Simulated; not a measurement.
# Cs2In2O4, r2SCAN: a self-consistent calculation at fixed positions

Program: an electronic-structure code (development build), plane waves with its own PAW datasets. The cell is a known structure type with other elements put in, then strained and with its atoms displaced. It was generated, and needn't be a real material. It carries a charge of +1 e.

## Input

Lengths are in Å, energies in eV and positions fractional. Keys for the starting density, mixing and convergence are left out.

```yaml
crystal:
  lattice:
    - [4.032223, 4.869565, -0.064691]
    - [4.050458, -4.884683, 0.011951]
    - [2.97041, 0.03163, -4.671856]
  atoms:
    - { symbol: Cs, position: [0.655963, 0.36326, 0.748118] }
    - { symbol: Cs, position: [0.342076, 0.653706, 0.269896] }
    - { symbol: In, position: [0.071809, 0.915391, 0.762303] }
    - { symbol: In, position: [0.909721, 0.059629, 0.26982] }
    - { symbol: O, position: [0.80063, 0.888676, 0.688926] }
    - { symbol: O, position: [0.138641, 0.22469, 0.801505] }
    - { symbol: O, position: [0.201932, 0.116214, 0.297407] }
    - { symbol: O, position: [0.867388, 0.782988, 0.19023] }
kpoints:
  mp_grid: { grid: [3, 3, 4], shift: [0.0, 0.5, 0.0] }
magnetization:
  spin_polarized: false
scf:
  occupations: { method: fermi_dirac }
  lower_state_search: "off"
hamiltonian:
  pseudopotentials: { kind: paw }
  xc: r2scan
total_charge: 1
basis:
  ecutwfc: 500
```

## Result

- Free energy: -24873.1802 eV per cell, -3109.1475 eV per atom (its zero depends on the PAW datasets)
- Energy extrapolated to zero smearing: -24873.0735 eV per cell
- Valence electrons: 67
- k-points at the start of the run: 19
- Spin: not polarised

Electrons near each atom are the smooth valence density's integral over a sphere (radii in Å: Cs 1.40, In 1.40, O 0.95). The spheres may overlap, only waves up to 11 Å⁻¹ are summed, and the values aren't ionic charges.

| Atom | Electrons |
|---|---|
| Cs 1 | 6.66 |
| Cs 2 | 6.66 |
| In 3 | 11.92 |
| In 4 | 12.07 |
| O 5 | 5.71 |
| O 6 | 5.57 |
| O 7 | 5.63 |
| O 8 | 5.69 |

Long-wave Fourier components of the smooth valence density, as the integral over the cell of the density times exp(-iG·r), in electrons:

| h k l | d, Å | Re | Im |
|---|---|---|---|
| 0 1 0 | 5.605 | 22.0 | 1.71 |
| 1 0 0 | 5.543 | 22.5 | 0.86 |
| 1 -1 0 | 4.877 | 27.1 | -0.34 |
| 1 0 1 | 4.782 | -0.52 | -0.26 |
| 0 1 1 | 4.744 | 1.62 | -1.05 |
| 0 0 1 | 4.652 | -1.09 | 0.02 |
| 1 1 1 | 3.944 | -1.54 | -0.22 |
| 1 1 0 | 3.396 | 13.7 | 2.25 |
| 1 -1 1 | 3.393 | 10.9 | -2.02 |
| 1 -1 -1 | 3.340 | -10.6 | -2.06 |
| 0 2 1 | 3.067 | -27.0 | 0.21 |
| 2 0 1 | 3.066 | 24.4 | -0.25 |
| 0 1 -1 | 2.993 | -2.89 | 1.29 |
| 1 0 -1 | 2.965 | 0.51 | -1.03 |

This state isn't known to be the ground state.
